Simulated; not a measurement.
# Ge2O8Cd2Li4, a composed functional: a self-consistent calculation at fixed positions

Program: an electronic-structure code (development build), plane waves with its own PAW datasets. The cell is strained, with displaced atoms. It was generated, and needn't be a real material.

## Input

Lengths are in Å, energies in eV and positions fractional. Keys for the starting density, mixing and convergence are left out.

```yaml
crystal:
  lattice:
    - [6.893063, -0.018302, -0.044743]
    - [-0.015077, 5.613309, -0.120889]
    - [-0.034568, -0.113375, 5.109435]
  atoms:
    - { symbol: Ge, position: [0.493326, 0.187812, 0.004627] }
    - { symbol: Ge, position: [0.006142, 0.815032, 0.499827] }
    - { symbol: O, position: [0.504474, 0.188192, 0.384679] }
    - { symbol: O, position: [0.995684, 0.809321, 0.884117] }
    - { symbol: O, position: [0.288334, 0.339544, 0.891334] }
    - { symbol: O, position: [0.22265, 0.654455, 0.393773] }
    - { symbol: O, position: [0.720265, 0.333651, 0.892126] }
    - { symbol: O, position: [0.783382, 0.66003, 0.395076] }
    - { symbol: Cd, position: [0.990197, 0.184557, 0.013681] }
    - { symbol: Cd, position: [0.492141, 0.81188, 0.50318] }
    - { symbol: Li, position: [0.264766, 0.32644, 0.501006] }
    - { symbol: Li, position: [0.242147, 0.671092, 0.023937] }
    - { symbol: Li, position: [0.738481, 0.331456, 0.514312] }
    - { symbol: Li, position: [0.760123, 0.657226, 0.004545] }
    - { symbol: O, position: [0.00441, 0.159516, 0.436191] }
    - { symbol: O, position: [0.503992, 0.837626, 0.948328] }
kpoints:
  mp_grid: { grid: [3, 3, 4], shift: [0.0, 0.0, 0.0] }
magnetization:
  spin_polarized: false
scf:
  occupations: { method: tetrahedron }
  lower_state_search: "off"
hamiltonian:
  pseudopotentials: { kind: paw }
  xc:
    exchange: { pbe: { weight: 1.0, kappa: 0.917, mu: 0.209 } }
    correlation: lda
basis:
  ecutwfc: 420
```

## Result

- Free energy: -30695.1515 eV per cell, -1918.4470 eV per atom (its zero depends on the PAW datasets)
- Valence electrons: 128
- k-points at the start of the run: 19
- Spin: not polarised

Electrons near each atom are the smooth valence density's integral over a sphere (radii in Å: Ge 1.40, O 0.95, Cd 1.40, Li 1.40). The spheres may overlap, only waves up to 11 Å⁻¹ are summed, and the values aren't ionic charges.

| Atom | Electrons |
|---|---|
| Ge 1 | 13.85 |
| Ge 2 | 13.74 |
| O 3 | 5.70 |
| O 4 | 5.68 |
| O 5 | 5.74 |
| O 6 | 5.75 |
| O 7 | 5.73 |
| O 8 | 5.71 |
| Cd 9 | 18.79 |
| Cd 10 | 18.77 |
| Li 11 | 3.59 |
| Li 12 | 3.55 |
| Li 13 | 3.60 |
| Li 14 | 3.61 |
| O 15 | 5.64 |
| O 16 | 5.63 |

Long-wave Fourier components of the smooth valence density, as the integral over the cell of the density times exp(-iG·r), in electrons:

| h k l | d, Å | Re | Im |
|---|---|---|---|
| 1 0 0 | 6.893 | -0.42 | -0.42 |
| 0 1 0 | 5.609 | 16.2 | -0.19 |
| 0 0 1 | 5.106 | -0.04 | -1.88 |
| 1 -1 0 | 4.363 | -0.90 | 4.05 |
| 1 1 0 | 4.338 | 2.13 | -4.18 |
| 1 0 -1 | 4.129 | 5.56 | 2.81 |
| 1 0 1 | 4.077 | 4.48 | 1.31 |
| 0 1 -1 | 3.861 | 0.15 | -38.2 |
| 0 1 1 | 3.696 | 0.32 | -38.7 |
| 2 0 0 | 3.446 | 42.7 | 3.74 |
| 1 1 -1 | 3.377 | 3.01 | -0.52 |
| 1 -1 1 | 3.360 | 4.35 | 2.11 |
| 1 -1 -1 | 3.276 | 1.80 | -1.16 |
| 1 1 1 | 3.239 | 1.27 | 1.99 |

This state isn't known to be the ground state.
